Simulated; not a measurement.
# Se8Na4, RPBE: a self-consistent calculation at fixed positions

Program: an electronic-structure code (development build), plane waves with its own PAW datasets. The cell is a slab in vacuum. It was generated, and needn't be a real material.

## Input

Lengths are in Å, energies in eV and positions fractional. Keys for the starting density, mixing and convergence are left out.

```yaml
crystal:
  lattice:
    - [4.039611, 0.0, 0.0]
    - [-0.069538, 9.130301, 0.0]
    - [0.0, 0.0, 23.1678498]
  atoms:
    - { symbol: Se, position: [0.982208, 0.057709, 0.37938335] }
    - { symbol: Se, position: [0.986518, 0.238695, 0.53817808] }
    - { symbol: Se, position: [0.567526, 0.124966, 0.45940292] }
    - { symbol: Se, position: [0.492556, 0.370662, 0.60729411] }
    - { symbol: Se, position: [0.997777, 0.63679, 0.36688774] }
    - { symbol: Se, position: [0.943412, 0.874469, 0.50978999] }
    - { symbol: Se, position: [0.485464, 0.543648, 0.48302608] }
    - { symbol: Se, position: [0.477203, 0.723845, 0.63311226] }
    - { symbol: Na, position: [0.048504, 0.376173, 0.41889657] }
    - { symbol: Na, position: [0.021491, 0.535019, 0.55788331] }
    - { symbol: Na, position: [0.50776, 0.8346, 0.42097355] }
    - { symbol: Na, position: [0.498035, 0.991843, 0.5700072] }
kpoints:
  mp_grid: { grid: [5, 2, 1], shift: [0.5, 0.0, 0.0] }
magnetization:
  spin_polarized: false
scf:
  occupations: { method: fermi_dirac }
  lower_state_search: "off"
hamiltonian:
  pseudopotentials: { kind: paw }
  xc: rpbe
efield:
  axis: 3
  dipole_correction: true
basis:
  ecutwfc: 420
```

## Result

- Free energy: -49756.8700 eV per cell, -4146.4058 eV per atom (its zero depends on the PAW datasets)
- Energy extrapolated to zero smearing: -49756.6437 eV per cell
- Valence electrons: 164
- k-points at the start of the run: 6
- Spin: not polarised

Electrons near each atom are the smooth valence density's integral over a sphere (radii in Å: Se 1.40, Na 1.40). The spheres may overlap, only waves up to 11 Å⁻¹ are summed, and the values aren't ionic charges.

| Atom | Electrons |
|---|---|
| Se 1 | 14.78 |
| Se 2 | 14.80 |
| Se 3 | 14.82 |
| Se 4 | 14.70 |
| Se 5 | 14.69 |
| Se 6 | 14.81 |
| Se 7 | 14.79 |
| Se 8 | 14.64 |
| Na 9 | 8.35 |
| Na 10 | 8.50 |
| Na 11 | 8.35 |
| Na 12 | 8.41 |

Long-wave Fourier components of the smooth valence density, as its integral over the cell times exp(-iG·r), in electrons:

| h k l | d, Å | Re | Im |
|---|---|---|---|
| 0 0 1 | 23.168 | -140 | -3.58 |
| 0 0 2 | 11.584 | 80.3 | 4.39 |
| 0 1 0 | 9.130 | -2.45 | 3.01 |
| 0 1 1 | 8.495 | 1.20 | -7.93 |
| 0 1 -1 | 8.495 | -0.72 | 10.8 |
| 0 0 3 | 7.723 | -17.6 | -1.63 |
| 0 1 2 | 7.171 | 2.04 | 3.74 |
| 0 1 -2 | 7.171 | 7.25 | -24.9 |
| 0 1 3 | 5.896 | -3.80 | 2.85 |
| 0 1 -3 | 5.896 | -13.0 | 27.9 |
| 0 0 4 | 5.792 | -19.7 | -3.02 |
| 0 1 4 | 4.891 | 2.53 | -4.82 |
| 0 1 -4 | 4.891 | 13.9 | -14.7 |
| 0 0 5 | 4.634 | 22.8 | 6.70 |

This state isn't known to be the ground state.
